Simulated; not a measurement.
# Co2Ir, LDA: a self-consistent calculation at fixed positions

Program: an electronic-structure code (development build), plane waves with its own PAW datasets. The cell is a known structure type with other elements put in, at an estimated volume, with no exact symmetry. It was generated, and needn't be a real material.

## Input

Lengths are in Å, energies in eV and positions fractional. Keys for the starting density, mixing and convergence are left out.

```yaml
crystal:
  lattice:
    - [2.52000865, 0.07797472, 0.02505358]
    - [-1.34647763, 2.07866082, -0.04735464]
    - [0.06440873, -0.03440887, 6.10002897]
  atoms:
    - { symbol: Co, position: [0.018217983, 0.001637777, 0.005986566], spin: 2.83, spin_axis: [0.0, 0.0, 1.0] }
    - { symbol: Co, position: [0.315644058, 0.655296924, 0.331185891], spin: 2.83, spin_axis: [0.86603, 0.0, -0.5] }
    - { symbol: Ir, position: [0.675798143, 0.344360394, 0.679938136] }
kpoints:
  mp_grid: { grid: [8, 8, 3], shift: [0.0, 0.5, 0.0] }
magnetization:
  noncollinear: true
  spin_orbit: false
scf:
  occupations: { method: cold, width: 0.1486 }
hamiltonian:
  pseudopotentials: { kind: paw }
  xc: lda
basis:
  ecutwfc: 420
```

## Result

The moments were held by a constraint that the input above leaves out: spin_locking {"lock_directions": true}.

- Free energy: -21788.2320 eV per cell, -7262.7440 eV per atom (its zero depends on the PAW datasets)
- Energy extrapolated to zero smearing: -21788.2319 eV per cell
- Valence electrons: 51
- k-points at the start of the run: 96
- Spin: spinor wavefunctions
- Total spin moment of the cell: about (0.6, 0.0, 0.2) μB

Electrons near each atom are the smooth valence density's integral over a sphere (radii in Å: Co 1.39, Ir 1.40). The spheres may overlap, only waves up to 11 Å⁻¹ are summed, and the values aren't ionic charges. The spin moments are the program's own, under a smooth weight round each atom that overlaps its neighbours', so an atom can show some of a neighbour's spin and they needn't add up to the total.

| Atom | Electrons | Spin moment (x, y, z), μB |
|---|---|---|
| Co 1 | 17.45 | 0.00, 0.00, 0.56 |
| Co 2 | 17.24 | 0.60, 0.00, -0.34 |
| Ir 3 | 16.97 | -0.01, 0.00, 0.02 |

Long-wave Fourier components of the smooth valence density, as its integral over the cell times exp(-iG·r), in electrons:

| h k l | d, Å | Re | Im |
|---|---|---|---|
| 0 0 1 | 6.098 | 1.73 | -0.93 |
| 0 0 2 | 3.049 | -0.39 | 2.12 |
| 1 -1 0 | 2.176 | 1.50 | 1.85 |
| 1 0 0 | 2.157 | 3.11 | -4.67 |
| 0 1 0 | 2.119 | 0.89 | 2.98 |
| 1 -1 1 | 2.068 | 25.5 | -1.29 |
| 1 0 1 | 2.038 | 0.11 | 1.64 |
| 0 0 3 | 2.033 | 24.9 | -2.13 |
| 1 -1 -1 | 2.031 | 1.65 | -4.40 |
| 1 0 -1 | 2.030 | 25.0 | 0.35 |
| 0 1 -1 | 2.016 | 2.34 | -3.39 |
| 0 1 1 | 1.988 | 24.4 | -0.50 |
| 1 -1 2 | 1.796 | 3.03 | -4.99 |
| 1 0 2 | 1.766 | 21.0 | -1.41 |
